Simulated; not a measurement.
# CdTiO3, PBE +U: a self-consistent calculation at fixed positions

Program: an electronic-structure code (development build), plane waves with its own PAW datasets. The cell is strained, with displaced atoms. It was generated, and needn't be a real material.

## Input

Lengths are in Å, energies in eV and positions fractional. Keys for the starting density, mixing and convergence are left out.

```yaml
crystal:
  lattice:
    - [3.642607, -0.075607, 0.100373]
    - [-0.075607, 3.769377, -0.00528]
    - [0.100373, -0.00528, 3.699926]
  atoms:
    - { symbol: Cd, position: [0.981886, 0.01981, 0.0375] }
    - { symbol: Ti, position: [0.509685, 0.514067, 0.478139] }
    - { symbol: O, position: [0.008233, 0.937904, 0.503323] }
    - { symbol: O, position: [0.435326, 0.032783, 0.963586] }
    - { symbol: O, position: [0.990403, 0.491169, 0.0512] }
kpoints:
  mp_grid: { grid: [5, 5, 5], shift: [0.0, 0.0, 0.5] }
magnetization:
  spin_polarized: true
scf:
  occupations: { method: fermi_dirac }
hamiltonian:
  pseudopotentials: { kind: paw }
  xc: pbe
  hubbard:
    projectors: all-electron-ortho-atomic
    sites: [{ species: Ti, l: d, u_eff: 6.58 }]
basis:
  ecutwfc: 420
```

## Result

- Free energy: -12443.5234 eV per cell, -2488.7047 eV per atom (its zero depends on the PAW datasets)
- Energy extrapolated to zero smearing: -12443.5041 eV per cell
- Valence electrons: 50
- k-points at the start of the run: 63
- Spin: collinear
- Total spin moment of the cell: about 1.9 μB

Electrons near each atom are the smooth valence density's integral over a sphere (radii in Å: Cd 1.40, Ti 1.40, O 0.95). The spheres may overlap, only waves up to 11 Å⁻¹ are summed, and the values aren't ionic charges. The spin moments are the program's own, from other spheres that don't overlap.

| Atom | Electrons | Spin moment, μB |
|---|---|---|
| Cd 1 | 21.36 | 0.00 |
| Ti 2 | 10.51 | 1.53 |
| O 3 | 5.87 | 0.00 |
| O 4 | 5.96 | 0.00 |
| O 5 | 5.88 | 0.00 |

Eigenvalues of the Hubbard occupation matrices (spin up; spin down):

- Ti 2 3d: 0.05 0.06 0.07 0.99 0.99; 0.03 0.04 0.04 0.05 0.06

Long-wave Fourier components of the smooth valence density, as the integral over the cell of the density times exp(-iG·r), in electrons:

| h k l | d, Å | Re | Im |
|---|---|---|---|
| 0 1 0 | 3.767 | 11.1 | -0.50 |
| 0 0 1 | 3.696 | 10.9 | -4.99 |
| 1 0 0 | 3.636 | 11.9 | 0.30 |
| 1 -1 0 | 2.671 | 14.7 | -1.11 |
| 1 0 1 | 2.666 | 15.3 | -4.20 |
| 0 1 -1 | 2.640 | 14.6 | -5.09 |
| 0 1 1 | 2.637 | 14.1 | -4.25 |
| 1 1 0 | 2.565 | 14.0 | -1.00 |
| 1 0 -1 | 2.524 | 13.0 | 3.68 |
| 1 -1 1 | 2.208 | -3.79 | -0.82 |
| 1 1 1 | 2.145 | -5.11 | -4.11 |
| 1 -1 -1 | 2.124 | -5.65 | 4.15 |
| 1 1 -1 | 2.071 | -4.63 | 1.25 |
| 0 2 0 | 1.883 | 20.2 | -1.78 |

This state isn't known to be the ground state.
